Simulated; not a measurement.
# Si2Pr, r2SCAN: a self-consistent calculation at fixed positions

Program: an electronic-structure code (development build), plane waves with its own PAW datasets. The cell is a known structure type with other elements put in, at an estimated volume. It was generated, and needn't be a real material.

## Input

Lengths are in Å, energies in eV and positions fractional. Keys for the starting density, mixing and convergence are left out.

```yaml
crystal:
  lattice:
    - [3.950384, 0.0, 0.0]
    - [-1.975192, 3.421138, 0.0]
    - [0.0, 0.0, 4.264739]
  atoms:
    - { symbol: Si, position: [0.3333, 0.6667, 0.5] }
    - { symbol: Si, position: [0.6666, 0.3333, 0.5] }
    - { symbol: Pr, position: [0.0, 0.0, 0.0] }
kpoints:
  mp_grid: { grid: [5, 5, 4], shift: [0.0, 0.0, 0.5] }
magnetization:
  spin_polarized: false
scf:
  occupations: { method: fermi_dirac }
  lower_state_search: standard
hamiltonian:
  pseudopotentials: { kind: paw }
  xc: r2scan
basis:
  ecutwfc: 500
```

## Result

- Free energy: -8227.6753 eV per cell, -2742.5584 eV per atom (its zero depends on the PAW datasets)
- Energy extrapolated to zero smearing: -8227.5419 eV per cell
- Valence electrons: 21
- k-points at the start of the run: 50 (the crystal's symmetry wasn't imposed)
- Spin: not polarised

Electrons near each atom are the smooth valence density's integral over a sphere (radii in Å: Si 1.40, Pr 1.40). The spheres may overlap, only waves up to 11 Å⁻¹ are summed, and the values aren't ionic charges.

| Atom | Electrons |
|---|---|
| Si 1 | 3.78 |
| Si 2 | 3.78 |
| Pr 3 | 10.48 |

Long-wave Fourier components of the smooth valence density, as the integral over the cell of the density times exp(-iG·r), in electrons:

| h k l | d, Å | Re | Im |
|---|---|---|---|
| 0 0 1 | 4.265 | 3.94 | 0.00 |
| 0 1 0 | 3.421 | 5.08 | 0.00 |
| 1 0 0 | 3.421 | 5.08 | 0.00 |
| 1 -1 0 | 3.421 | 5.08 | 0.00 |
| 0 1 1 | 2.669 | 5.30 | 0.00 |
| 0 1 -1 | 2.669 | 5.30 | 0.00 |
| 1 0 1 | 2.669 | 5.30 | 0.00 |
| 1 0 -1 | 2.669 | 5.30 | 0.00 |
| 1 -1 1 | 2.669 | 5.30 | 0.00 |
| 1 -1 -1 | 2.669 | 5.30 | 0.00 |
| 0 0 2 | 2.132 | 3.04 | 0.00 |
| 1 1 0 | 1.975 | 2.28 | 0.00 |
| 1 -2 0 | 1.975 | 2.28 | 0.00 |
| 2 -1 0 | 1.975 | 2.28 | 0.00 |

This state isn't known to be the ground state. Spin polarisation was switched off, and a magnetic state may lie much lower.
